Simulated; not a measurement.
# RbF3V, a composed functional: a self-consistent calculation at fixed positions

Program: an electronic-structure code (development build), plane waves with its own PAW datasets. The cell is a known structure type with other elements put in, at an estimated volume. It was generated, and needn't be a real material.

## Input

Lengths are in Å, energies in eV and positions fractional. Keys for the starting density, mixing and convergence are left out.

```yaml
crystal:
  lattice:
    - [4.20812277, 0.0, 0.0]
    - [0.0, 4.20812277, 0.0]
    - [0.0, 0.0, 4.20812277]
  atoms:
    - { symbol: Rb, position: [0.0, 0.0, 0.0] }
    - { symbol: F, position: [0.0, 0.5, 0.5] }
    - { symbol: F, position: [0.5, 0.0, 0.5] }
    - { symbol: F, position: [0.5, 0.5, 0.0] }
    - { symbol: V, position: [0.5, 0.5, 0.5] }
kpoints:
  mp_grid: { grid: [4, 4, 4], shift: [0.0, 0.0, 0.0] }
magnetization:
  spin_polarized: false
scf:
  occupations: { method: fermi_dirac }
  lower_state_search: "off"
hamiltonian:
  pseudopotentials: { kind: paw }
  xc: { exchange: { rpbe: 0.2, rpw86: 0.8 }, correlation: vwn5 }
basis:
  ecutwfc: 420
```

## Result

- Free energy: -8771.4480 eV per cell, -1754.2896 eV per atom (its zero depends on the PAW datasets)
- Energy extrapolated to zero smearing: -8771.3228 eV per cell
- Valence electrons: 43
- k-points at the start of the run: 10
- Spin: not polarised

Electrons near each atom are the smooth valence density's integral over a sphere (radii in Å: Rb 1.40, F 0.96, V 1.40). The spheres may overlap, only waves up to 11 Å⁻¹ are summed, and the values aren't ionic charges.

| Atom | Electrons |
|---|---|
| Rb 1 | 7.48 |
| F 2 | 6.74 |
| F 3 | 6.74 |
| F 4 | 6.74 |
| V 5 | 12.17 |

Long-wave Fourier components of the smooth valence density, as its integral over the cell times exp(-iG·r), in electrons:

| h k l | d, Å | Re | Im |
|---|---|---|---|
| 0 0 1 | 4.208 | -10.5 | 0.00 |
| 0 1 0 | 4.208 | -10.5 | 0.00 |
| 1 0 0 | 4.208 | -10.5 | 0.00 |
| 0 1 1 | 2.976 | 6.96 | 0.00 |
| 0 1 -1 | 2.976 | 6.96 | 0.00 |
| 1 0 1 | 2.976 | 6.96 | 0.00 |
| 1 0 -1 | 2.976 | 6.96 | 0.00 |
| 1 1 0 | 2.976 | 6.96 | 0.00 |
| 1 -1 0 | 2.976 | 6.96 | 0.00 |
| 1 1 1 | 2.430 | 10.3 | 0.00 |
| 1 1 -1 | 2.430 | 10.3 | 0.00 |
| 1 -1 1 | 2.430 | 10.3 | 0.00 |
| 1 -1 -1 | 2.430 | 10.3 | 0.00 |
| 0 0 2 | 2.104 | 21.0 | 0.00 |

This state isn't known to be the ground state.
